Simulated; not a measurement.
# Pb2HgWO8, PBE: a self-consistent calculation at fixed positions

Program: an electronic-structure code (development build), plane waves with its own PAW datasets. The cell is a crystal's, with a point defect. It was generated, and needn't be a real material.

## Input

Lengths are in Å, energies in eV and positions fractional. Keys for the starting density, mixing and convergence are left out.

```yaml
crystal:
  lattice:
    - [0.037388, 5.52517, 0.019061]
    - [5.374221, 0.037388, -0.1159]
    - [2.834044, 2.760189, -6.227165]
  atoms:
    - { symbol: Pb, position: [0.481045, 0.492555, 0.015354] }
    - { symbol: Pb, position: [0.248353, 0.746896, 0.49447] }
    - { symbol: Hg, position: [0.005477, 0.011829, 0.004253] }
    - { symbol: W, position: [0.738405, 0.260149, 0.495447] }
    - { symbol: O, position: [0.177018, 0.34294, 0.867615] }
    - { symbol: O, position: [0.069729, 0.204528, 0.352163] }
    - { symbol: O, position: [0.956846, 0.801549, 0.861224] }
    - { symbol: O, position: [0.567976, 0.430993, 0.342055] }
    - { symbol: O, position: [0.568516, 0.902156, 0.644793] }
    - { symbol: O, position: [0.6826, 0.070685, 0.128374] }
    - { symbol: O, position: [0.799695, 0.451307, 0.636854] }
    - { symbol: O, position: [0.173017, 0.834753, 0.160017] }
kpoints:
  mp_grid: { grid: [4, 4, 3], shift: [0.5, 0.5, 0.0] }
magnetization:
  spin_polarized: false
scf:
  occupations: { method: fermi_dirac }
  lower_state_search: "off"
hamiltonian:
  pseudopotentials: { kind: paw }
  xc: pbe
basis:
  ecutwfc: 420
```

## Result

- Free energy: -52536.4880 eV per cell, -4378.0407 eV per atom (its zero depends on the PAW datasets)
- Energy extrapolated to zero smearing: -52536.3900 eV per cell
- Valence electrons: 110
- k-points at the start of the run: 24
- Spin: not polarised

Electrons near each atom are the smooth valence density's integral over a sphere (radii in Å: Pb 1.40, Hg 1.40, W 1.40, O 0.95). The spheres may overlap, only waves up to 11 Å⁻¹ are summed, and the values aren't ionic charges.

| Atom | Electrons |
|---|---|
| Pb 1 | 11.73 |
| Pb 2 | 11.73 |
| Hg 3 | 20.52 |
| W 4 | 13.87 |
| O 5 | 5.75 |
| O 6 | 5.70 |
| O 7 | 5.53 |
| O 8 | 5.83 |
| O 9 | 5.68 |
| O 10 | 5.70 |
| O 11 | 5.68 |
| O 12 | 5.76 |

Long-wave Fourier components of the smooth valence density, as its integral over the cell times exp(-iG·r), in electrons:

| h k l | d, Å | Re | Im |
|---|---|---|---|
| 0 0 1 | 6.174 | 6.61 | -3.13 |
| 1 0 0 | 5.057 | 9.73 | 2.20 |
| 1 0 1 | 5.029 | 8.98 | -4.37 |
| 0 1 1 | 5.003 | 7.18 | -0.85 |
| 0 1 0 | 4.850 | 6.97 | -4.51 |
| 1 1 1 | 3.878 | 5.46 | -3.74 |
| 1 -1 0 | 3.824 | 5.56 | -0.47 |
| 0 1 2 | 3.336 | 12.7 | -10.2 |
| 1 1 2 | 3.322 | 33.1 | -0.27 |
| 1 0 -1 | 3.312 | 14.6 | -9.40 |
| 1 -1 -1 | 3.304 | 37.8 | 3.33 |
| 1 0 2 | 3.289 | 14.1 | 8.98 |
| 1 1 0 | 3.247 | 36.2 | -0.33 |
| 0 1 -1 | 3.202 | 15.9 | 5.63 |

This state isn't known to be the ground state.
